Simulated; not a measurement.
# CrRb2F6, PBE: a self-consistent calculation at fixed positions

Program: an electronic-structure code (development build), plane waves with its own PAW datasets. The cell matches entry 1541454 of the Crystallography Open Database, at 1.012 times its volume per atom.

## Input

Lengths are in Å, energies in eV and positions fractional. Keys for the starting density, mixing and convergence are left out.

```yaml
crystal:
  lattice:
    - [0.0, 4.278574, 4.278574]
    - [4.278574, 0.0, 4.278574]
    - [4.278574, 4.278574, 0.0]
  atoms:
    - { symbol: Cr, position: [0.0, 0.0, 0.0] }
    - { symbol: Rb, position: [0.25, 0.25, 0.25] }
    - { symbol: Rb, position: [0.75, 0.75, 0.75] }
    - { symbol: F, position: [0.798, 0.202, 0.202] }
    - { symbol: F, position: [0.202, 0.798, 0.202] }
    - { symbol: F, position: [0.202, 0.798, 0.798] }
    - { symbol: F, position: [0.798, 0.202, 0.798] }
    - { symbol: F, position: [0.202, 0.202, 0.798] }
    - { symbol: F, position: [0.798, 0.798, 0.202] }
kpoints:
  mp_grid: { grid: [4, 4, 4], shift: [0.0, 0.0, 0.0] }
magnetization:
  spin_polarized: false
scf:
  occupations: { method: fermi_dirac }
  lower_state_search: "off"
hamiltonian:
  pseudopotentials: { kind: paw }
  xc: pbe
basis:
  ecutwfc: 420
```

## Result

- Free energy: -14768.9501 eV per cell, -1640.9945 eV per atom (its zero depends on the PAW datasets)
- Energy extrapolated to zero smearing: -14768.7629 eV per cell
- Valence electrons: 74
- k-points at the start of the run: 8
- Spin: not polarised

Electrons near each atom are the smooth valence density's integral over a sphere (radii in Å: Cr 1.40, Rb 1.40, F 0.96). The spheres may overlap, only waves up to 11 Å⁻¹ are summed, and the values aren't ionic charges.

| Atom | Electrons |
|---|---|
| Cr 1 | 17.20 |
| Rb 2 | 7.45 |
| Rb 3 | 7.45 |
| F 4 | 6.77 |
| F 5 | 6.77 |
| F 6 | 6.77 |
| F 7 | 6.77 |
| F 8 | 6.77 |
| F 9 | 6.77 |

Long-wave Fourier components of the smooth valence density, as its integral over the cell times exp(-iG·r), in electrons:

| h k l | d, Å | Re | Im |
|---|---|---|---|
| 0 0 1 | 4.941 | 23.0 | 0.00 |
| 0 1 0 | 4.941 | 23.0 | 0.00 |
| 1 0 0 | 4.941 | 23.0 | 0.00 |
| 1 1 1 | 4.941 | 23.0 | 0.00 |
| 0 1 1 | 4.279 | 14.0 | 0.00 |
| 1 0 1 | 4.279 | 14.0 | 0.00 |
| 1 1 0 | 4.279 | 14.0 | 0.00 |
| 0 1 -1 | 3.025 | 10.5 | 0.00 |
| 1 0 -1 | 3.025 | 10.5 | 0.00 |
| 1 1 2 | 3.025 | 10.5 | 0.00 |
| 1 2 1 | 3.025 | 10.5 | 0.00 |
| 1 -1 0 | 3.025 | 10.5 | 0.00 |
| 2 1 1 | 3.025 | 10.5 | 0.00 |
| 0 1 2 | 2.580 | 6.33 | 0.00 |

This state isn't known to be the ground state.
